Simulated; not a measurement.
# Zr4O4S4, PBE: a self-consistent calculation at fixed positions

Program: an electronic-structure code (development build), plane waves with its own PAW datasets. The cell is a slab in vacuum. It was generated, and needn't be a real material.

## Input

Lengths are in Å, energies in eV and positions fractional. Keys for the starting density, mixing and convergence are left out.

```yaml
crystal:
  lattice:
    - [5.562583, 0.0, 0.0]
    - [0.029511, -7.910518, 0.0]
    - [0.0, 0.0, 22.08851899]
  atoms:
    - { symbol: Zr, position: [0.295059, 0.849926, 0.55338059] }
    - { symbol: Zr, position: [0.751698, 0.080573, 0.45549299] }
    - { symbol: Zr, position: [0.178669, 0.420283, 0.54865369] }
    - { symbol: Zr, position: [0.774899, 0.633678, 0.4296694] }
    - { symbol: O, position: [0.94148, 0.891575, 0.42867833] }
    - { symbol: O, position: [0.049922, 0.46768, 0.45573597] }
    - { symbol: O, position: [0.569138, 0.053682, 0.54002922] }
    - { symbol: O, position: [0.441069, 0.637222, 0.57132167] }
    - { symbol: S, position: [0.55312, 0.376062, 0.48506162] }
    - { symbol: S, position: [0.448956, 0.824826, 0.45323493] }
    - { symbol: S, position: [0.92537, 0.688681, 0.54948532] }
    - { symbol: S, position: [0.074953, 0.124754, 0.52367629] }
kpoints:
  mp_grid: { grid: [3, 3, 1], shift: [0.0, 0.0, 0.0] }
magnetization:
  spin_polarized: false
scf:
  occupations: { method: fermi_dirac }
hamiltonian:
  pseudopotentials: { kind: paw }
  xc: pbe
basis:
  ecutwfc: 420
```

## Result

- Free energy: -22621.4155 eV per cell, -1885.1180 eV per atom (its zero depends on the PAW datasets)
- Energy extrapolated to zero smearing: -22621.4108 eV per cell
- Valence electrons: 96
- k-points at the start of the run: 5
- Spin: not polarised

Electrons near each atom are the smooth valence density's integral over a sphere (radii in Å: Zr 1.40, O 0.95, S 1.32). The spheres may overlap, only waves up to 11 Å⁻¹ are summed, and the values aren't ionic charges.

| Atom | Electrons |
|---|---|
| Zr 1 | 10.39 |
| Zr 2 | 10.32 |
| Zr 3 | 9.94 |
| Zr 4 | 9.98 |
| O 5 | 5.67 |
| O 6 | 5.57 |
| O 7 | 5.56 |
| O 8 | 5.65 |
| S 9 | 5.36 |
| S 10 | 5.54 |
| S 11 | 5.41 |
| S 12 | 5.55 |

Long-wave Fourier components of the smooth valence density, as the integral over the cell of the density times exp(-iG·r), in electrons:

| h k l | d, Å | Re | Im |
|---|---|---|---|
| 0 0 1 | 22.088 | -89.8 | -0.55 |
| 0 0 2 | 11.044 | 72.8 | 0.68 |
| 0 1 0 | 7.910 | 0.18 | 13.5 |
| 0 1 1 | 7.447 | 0.02 | -12.9 |
| 0 1 -1 | 7.447 | -0.96 | -10.1 |
| 0 0 3 | 7.363 | -48.8 | -0.15 |
| 0 1 2 | 6.431 | 0.52 | 8.33 |
| 0 1 -2 | 6.431 | 1.95 | 3.64 |
| 1 0 0 | 5.562 | 2.57 | 1.80 |
| 0 0 4 | 5.522 | 22.8 | -0.98 |
| 1 0 1 | 5.394 | 9.01 | -5.36 |
| 1 0 -1 | 5.394 | -13.6 | 2.52 |
| 0 1 3 | 5.389 | -1.65 | -1.18 |
| 0 1 -3 | 5.389 | -2.69 | 3.91 |

This state isn't known to be the ground state.
